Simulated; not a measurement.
# Pd2Li4Cl4, PBEsol +U: a self-consistent calculation at fixed positions

Program: an electronic-structure code (development build), plane waves with its own PAW datasets. The cell is a known structure type with other elements put in, at an estimated volume. It was generated, and needn't be a real material.

## Input

Lengths are in Å, energies in eV and positions fractional. Keys for the starting density, mixing and convergence are left out.

```yaml
crystal:
  lattice:
    - [2.249075, 5.367111, -5.625093]
    - [4.49815, 0.0, 0.0]
    - [-2.249075, 1.789037, 5.625093]
  atoms:
    - { symbol: Pd, position: [0.0, 0.0, 0.0] }
    - { symbol: Pd, position: [0.5, 0.0, 0.5] }
    - { symbol: Li, position: [0.3675, 0.265, 0.8975] }
    - { symbol: Li, position: [0.8675, 0.265, 0.3975] }
    - { symbol: Li, position: [0.1325, 0.735, 0.6025] }
    - { symbol: Li, position: [0.6325, 0.735, 0.1025] }
    - { symbol: Cl, position: [0.1785, 0.143, 0.4645] }
    - { symbol: Cl, position: [0.6785, 0.143, 0.9645] }
    - { symbol: Cl, position: [0.3215, 0.857, 0.0355] }
    - { symbol: Cl, position: [0.8215, 0.857, 0.5355] }
kpoints:
  mp_grid: { grid: [3, 4, 4], shift: [0.0, 0.5, 0.5] }
magnetization:
  spin_polarized: true
scf:
  occupations: { method: fermi_dirac }
hamiltonian:
  pseudopotentials: { kind: paw }
  xc: pbesol
  hubbard:
    projectors: all-electron-ortho-atomic
    sites: [{ species: Pd, l: d, u_eff: 3.07 }]
    double_counting: amf
basis:
  ecutwfc: 420
```

## Result

- Free energy: -18876.2463 eV per cell, -1887.6246 eV per atom (its zero depends on the PAW datasets)
- Energy extrapolated to zero smearing: -18876.2436 eV per cell
- Valence electrons: 76
- k-points at the start of the run: 24
- Spin: collinear, with every site's spin moment under 0.01 μB

Electrons near each atom are the smooth valence density's integral over a sphere (radii in Å: Pd 1.40, Li 1.40, Cl 1.28). The spheres may overlap, only waves up to 11 Å⁻¹ are summed, and the values aren't ionic charges.

| Atom | Electrons |
|---|---|
| Pd 1 | 17.44 |
| Pd 2 | 17.44 |
| Li 3 | 3.03 |
| Li 4 | 3.03 |
| Li 5 | 3.03 |
| Li 6 | 3.03 |
| Cl 7 | 6.40 |
| Cl 8 | 6.40 |
| Cl 9 | 6.40 |
| Cl 10 | 6.40 |

Long-wave Fourier components of the smooth valence density, as its integral over the cell times exp(-iG·r), in electrons:

| h k l | d, Å | Re | Im |
|---|---|---|---|
| 1 0 -1 | 5.625 | 16.9 | 0.00 |
| 0 1 0 | 4.177 | 39.9 | 0.00 |
| 1 1 -1 | 4.177 | 39.9 | 0.00 |
| 1 0 1 | 3.410 | 15.0 | 0.00 |
| 2 0 0 | 3.410 | 15.0 | 0.00 |
| 1 -1 -1 | 2.880 | 12.5 | 0.00 |
| 2 1 -2 | 2.880 | 12.5 | 0.00 |
| 2 0 -2 | 2.812 | 17.8 | 0.00 |
| 2 1 0 | 2.800 | 16.7 | 0.00 |
| 1 -1 1 | 2.800 | 16.7 | 0.00 |
| 0 0 2 | 2.589 | 32.5 | 0.00 |
| 3 0 -1 | 2.589 | 32.5 | 0.00 |
| 0 1 -2 | 2.507 | 15.8 | 0.00 |
| 1 1 1 | 2.507 | 15.8 | 0.00 |

This state isn't known to be the ground state.
